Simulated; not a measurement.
# Sm6Rb2O6, PBE: a self-consistent calculation at fixed positions

Program: an electronic-structure code (development build), plane waves with its own PAW datasets. The cell is a known structure type with other elements put in, then strained and with its atoms displaced. It was generated, and needn't be a real material.

## Input

Lengths are in Å, energies in eV and positions fractional. Keys for the starting density, mixing and convergence are left out.

```yaml
crystal:
  lattice:
    - [-0.004, 4.115728, 0.025843]
    - [6.949494, -2.064614, -0.085052]
    - [-0.944911, 1.990241, -11.093166]
  atoms:
    - { symbol: Sm, position: [0.135048, 0.800662, 0.550798] }
    - { symbol: Sm, position: [0.874815, 0.207205, 0.452588] }
    - { symbol: Sm, position: [0.34531, 0.889312, 0.211537] }
    - { symbol: Sm, position: [0.639843, 0.104683, 0.79664] }
    - { symbol: Sm, position: [0.856439, 0.644287, 0.896051] }
    - { symbol: Sm, position: [0.100349, 0.352216, 0.100754] }
    - { symbol: Rb, position: [0.356895, 0.436315, 0.685589] }
    - { symbol: Rb, position: [0.60756, 0.549242, 0.313989] }
    - { symbol: O, position: [0.318107, 0.036297, 0.413165] }
    - { symbol: O, position: [0.707191, 0.966133, 0.585677] }
    - { symbol: O, position: [0.334228, 0.697378, 0.022933] }
    - { symbol: O, position: [0.654426, 0.321385, 0.992928] }
    - { symbol: O, position: [0.96605, 0.078999, 0.207615] }
    - { symbol: O, position: [0.09131, 0.909753, 0.80286] }
kpoints:
  mp_grid: { grid: [5, 3, 2], shift: [0.5, 0.5, 0.5] }
magnetization:
  spin_polarized: false
scf:
  occupations: { method: fermi_dirac }
  lower_state_search: "off"
hamiltonian:
  pseudopotentials: { kind: paw }
  xc: pbe
basis:
  ecutwfc: 420
```

## Result

- Free energy: -59392.0812 eV per cell, -4242.2915 eV per atom (its zero depends on the PAW datasets)
- Energy extrapolated to zero smearing: -59389.7932 eV per cell
- Valence electrons: 150
- k-points at the start of the run: 15
- Spin: not polarised

Electrons near each atom are the smooth valence density's integral over a sphere (radii in Å: Sm 1.40, Rb 1.40, O 0.95). The spheres may overlap, only waves up to 11 Å⁻¹ are summed, and the values aren't ionic charges.

| Atom | Electrons |
|---|---|
| Sm 1 | 13.76 |
| Sm 2 | 13.76 |
| Sm 3 | 13.73 |
| Sm 4 | 13.73 |
| Sm 5 | 13.77 |
| Sm 6 | 13.76 |
| Rb 7 | 7.56 |
| Rb 8 | 7.56 |
| O 9 | 5.64 |
| O 10 | 5.63 |
| O 11 | 5.56 |
| O 12 | 5.59 |
| O 13 | 5.58 |
| O 14 | 5.62 |

Long-wave Fourier components of the smooth valence density, as its integral over the cell times exp(-iG·r), in electrons:

| h k l | d, Å | Re | Im |
|---|---|---|---|
| 0 0 1 | 11.115 | 1.90 | -0.41 |
| 0 1 0 | 6.929 | 15.5 | -0.08 |
| 0 1 -1 | 6.086 | -14.9 | 0.29 |
| 0 1 1 | 5.693 | -25.7 | 0.67 |
| 0 0 2 | 5.557 | 3.69 | 0.36 |
| 0 1 -2 | 4.501 | -13.6 | -1.98 |
| 0 1 2 | 4.186 | -12.4 | -0.33 |
| 1 0 0 | 3.904 | 10.0 | -1.49 |
| 1 -1 1 | 3.894 | 12.2 | -1.18 |
| 1 -1 0 | 3.881 | -20.7 | -1.38 |
| 1 0 1 | 3.860 | -17.8 | 0.37 |
| 0 0 3 | 3.705 | -22.7 | 0.68 |
| 1 0 -1 | 3.529 | 13.1 | 2.43 |
| 1 -1 2 | 3.498 | 15.8 | 2.37 |

This state isn't known to be the ground state.
